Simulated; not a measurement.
# Ca2O6Sn2, r2SCAN: a self-consistent calculation at fixed positions

Program: an electronic-structure code (development build), plane waves with its own PAW datasets. The cell matches entry 1541644 of the Crystallography Open Database, at 0.990 times its volume per atom.

## Input

Lengths are in Å, energies in eV and positions fractional. Keys for the starting density, mixing and convergence are left out.

```yaml
crystal:
  lattice:
    - [0.0, 3.93174134, 3.93174134]
    - [3.93174134, 0.0, 3.93174134]
    - [3.93174134, 3.93174134, 0.0]
  atoms:
    - { symbol: Ca, position: [0.0, 0.0, 0.0] }
    - { symbol: O, position: [0.0, 0.0, 0.5] }
    - { symbol: O, position: [0.5, 0.5, 0.0] }
    - { symbol: O, position: [0.5, 0.0, 0.0] }
    - { symbol: O, position: [0.0, 0.5, 0.5] }
    - { symbol: O, position: [0.5, 0.0, 0.5] }
    - { symbol: O, position: [0.0, 0.5, 0.0] }
    - { symbol: Ca, position: [0.5, 0.5, 0.5] }
    - { symbol: Sn, position: [0.25, 0.25, 0.25] }
    - { symbol: Sn, position: [0.75, 0.75, 0.75] }
kpoints:
  mp_grid: { grid: [4, 4, 4], shift: [0.0, 0.0, 0.0] }
magnetization:
  spin_polarized: false
scf:
  occupations: { method: fermi_dirac }
  lower_state_search: "off"
hamiltonian:
  pseudopotentials: { kind: paw }
  xc: r2scan
basis:
  ecutwfc: 500
```

## Result

- Free energy: -19139.4909 eV per cell, -1913.9491 eV per atom (its zero depends on the PAW datasets)
- Energy extrapolated to zero smearing: -19139.4909 eV per cell
- Valence electrons: 84
- k-points at the start of the run: 8
- Spin: not polarised

Electrons near each atom are the smooth valence density's integral over a sphere (radii in Å: Ca 1.40, O 0.95, Sn 1.40). The spheres may overlap, only waves up to 11 Å⁻¹ are summed, and the values aren't ionic charges.

| Atom | Electrons |
|---|---|
| Ca 1 | 8.30 |
| O 2 | 5.85 |
| O 3 | 5.85 |
| O 4 | 5.85 |
| O 5 | 5.85 |
| O 6 | 5.85 |
| O 7 | 5.85 |
| Ca 8 | 8.30 |
| Sn 9 | 13.35 |
| Sn 10 | 13.35 |

Long-wave Fourier components of the smooth valence density, as the integral over the cell of the density times exp(-iG·r), in electrons:

| h k l | d, Å | Re | Im |
|---|---|---|---|
| 0 1 1 | 3.932 | -16.4 | 0.00 |
| 1 0 1 | 3.932 | -16.4 | 0.00 |
| 1 1 0 | 3.932 | -16.4 | 0.00 |
| 0 1 -1 | 2.780 | 16.8 | 0.00 |
| 1 0 -1 | 2.780 | 16.8 | 0.00 |
| 1 1 2 | 2.780 | 16.8 | 0.00 |
| 1 -1 0 | 2.780 | 16.8 | 0.00 |
| 1 2 1 | 2.780 | 16.8 | 0.00 |
| 2 1 1 | 2.780 | 16.8 | 0.00 |
| 0 2 0 | 2.270 | 17.7 | 0.00 |
| 2 0 0 | 2.270 | 17.7 | 0.00 |
| 2 2 2 | 2.270 | 17.7 | 0.00 |
| 0 0 2 | 2.270 | 17.7 | 0.00 |
| 0 2 2 | 1.966 | 35.4 | 0.00 |

This state isn't known to be the ground state.
